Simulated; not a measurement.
# Sc4, a composed functional: a self-consistent calculation at fixed positions

Program: an electronic-structure code (development build), plane waves with its own PAW datasets. The cell is strained, with displaced atoms. It was generated, and needn't be a real material.

## Input

Lengths are in Å, energies in eV and positions fractional. Keys for the starting density, mixing and convergence are left out.

```yaml
crystal:
  lattice:
    - [-2.214943, 2.31013, 4.494641]
    - [2.382234, -2.384117, 4.615281]
    - [2.246547, 2.295082, 0.023326]
  atoms:
    - { symbol: Sc, position: [0.997302, 0.993587, 0.004088] }
    - { symbol: Sc, position: [0.999442, 0.51517, 0.504273] }
    - { symbol: Sc, position: [0.473939, 0.012735, 0.494589] }
    - { symbol: Sc, position: [0.488794, 0.508336, 0.042949] }
kpoints:
  mp_grid: { grid: [4, 4, 6], shift: [0.5, 0.5, 0.5] }
magnetization:
  spin_polarized: false
scf:
  occupations: { method: gaussian, width: 0.0297 }
  lower_state_search: "off"
hamiltonian:
  pseudopotentials: { kind: paw }
  xc: { exchange: { b88: 0.72, slater: 0.28 }, correlation: pbesol }
basis:
  ecutwfc: 420
```

## Result

- Free energy: -8494.5882 eV per cell, -2123.6471 eV per atom (its zero depends on the PAW datasets)
- Energy extrapolated to zero smearing: -8494.5866 eV per cell
- Valence electrons: 44
- k-points at the start of the run: 48
- Spin: not polarised

Electrons near each atom are the smooth valence density's integral over a sphere (radii in Å: Sc 1.40). The spheres may overlap, only waves up to 11 Å⁻¹ are summed, and the values aren't ionic charges.

| Atom | Electrons |
|---|---|
| Sc 1 | 9.54 |
| Sc 2 | 9.54 |
| Sc 3 | 9.54 |
| Sc 4 | 9.54 |

Long-wave Fourier components of the smooth valence density, as its integral over the cell times exp(-iG·r), in electrons:

| h k l | d, Å | Re | Im |
|---|---|---|---|
| 0 1 0 | 5.422 | 0.02 | 0.99 |
| 1 0 0 | 5.233 | 0.14 | -1.93 |
| 1 1 0 | 4.552 | 0.05 | 0.72 |
| 1 -1 0 | 3.283 | 0.18 | -1.62 |
| 0 0 1 | 3.211 | -0.23 | -1.98 |
| 1 2 0 | 2.795 | -0.13 | -0.37 |
| 0 1 -1 | 2.773 | 0.14 | -0.57 |
| 1 0 1 | 2.769 | 0.00 | 2.35 |
| 0 1 1 | 2.752 | 0.26 | 1.50 |
| 2 1 0 | 2.716 | -0.14 | 1.82 |
| 0 2 0 | 2.711 | 22.6 | -2.13 |
| 1 0 -1 | 2.706 | 0.28 | -1.10 |
| 1 1 1 | 2.643 | 22.1 | -1.22 |
| 2 0 0 | 2.617 | 21.8 | 2.79 |

This state isn't known to be the ground state.
